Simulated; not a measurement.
# Si2Ru2Sm2, revPBE: a self-consistent calculation at fixed positions

Program: an electronic-structure code (development build), plane waves with its own PAW datasets. The cell is strained, with displaced atoms. It was generated, and needn't be a real material.

## Input

Lengths are in Å, energies in eV and positions fractional. Keys for the starting density, mixing and convergence are left out.

```yaml
crystal:
  lattice:
    - [4.233283, 0.000609, -0.008046]
    - [0.000609, 4.233843, 0.005496]
    - [-0.01286, 0.008784, 6.777029]
  atoms:
    - { symbol: Si, position: [0.291343, 0.247364, 0.152896] }
    - { symbol: Si, position: [0.752909, 0.741635, 0.856812] }
    - { symbol: Ru, position: [0.716045, 0.272035, 0.996308] }
    - { symbol: Ru, position: [0.215547, 0.762132, 0.960043] }
    - { symbol: Sm, position: [0.26895, 0.227785, 0.682948] }
    - { symbol: Sm, position: [0.779745, 0.724317, 0.328925] }
kpoints:
  mp_grid: { grid: [4, 4, 3], shift: [0.0, 0.0, 0.0] }
magnetization:
  spin_polarized: false
scf:
  occupations: { method: cold, width: 0.0477 }
  lower_state_search: "off"
hamiltonian:
  pseudopotentials: { kind: paw }
  xc: revpbe
basis:
  ecutwfc: 420
```

## Result

- Free energy: -29540.6267 eV per cell, -4923.4378 eV per atom (its zero depends on the PAW datasets)
- Energy extrapolated to zero smearing: -29540.6312 eV per cell
- Valence electrons: 72
- k-points at the start of the run: 26
- Spin: not polarised

Electrons near each atom are the smooth valence density's integral over a sphere (radii in Å: Si 1.40, Ru 1.40, Sm 1.40). The spheres may overlap, only waves up to 11 Å⁻¹ are summed, and the values aren't ionic charges.

| Atom | Electrons |
|---|---|
| Si 1 | 3.98 |
| Si 2 | 4.47 |
| Ru 3 | 15.73 |
| Ru 4 | 15.68 |
| Sm 5 | 13.82 |
| Sm 6 | 13.70 |

Long-wave Fourier components of the smooth valence density, as its integral over the cell times exp(-iG·r), in electrons:

| h k l | d, Å | Re | Im |
|---|---|---|---|
| 0 0 1 | 6.777 | 20.0 | 4.27 |
| 0 1 0 | 4.234 | -1.10 | 0.02 |
| 1 0 0 | 4.233 | 0.24 | -0.06 |
| 1 0 -1 | 3.596 | -18.5 | 1.70 |
| 0 1 1 | 3.595 | 12.1 | 1.99 |
| 0 1 -1 | 3.587 | -13.3 | -3.66 |
| 1 0 1 | 3.584 | 17.1 | -1.96 |
| 0 0 2 | 3.389 | 7.25 | 6.61 |
| 1 1 0 | 2.994 | -0.14 | 2.43 |
| 1 -1 0 | 2.993 | 0.26 | -11.8 |
| 1 -1 -1 | 2.743 | -22.3 | -1.91 |
| 1 1 -1 | 2.740 | 23.2 | -0.15 |
| 1 1 1 | 2.738 | 23.6 | 4.11 |
| 1 -1 1 | 2.733 | -22.1 | -5.63 |

This state isn't known to be the ground state.
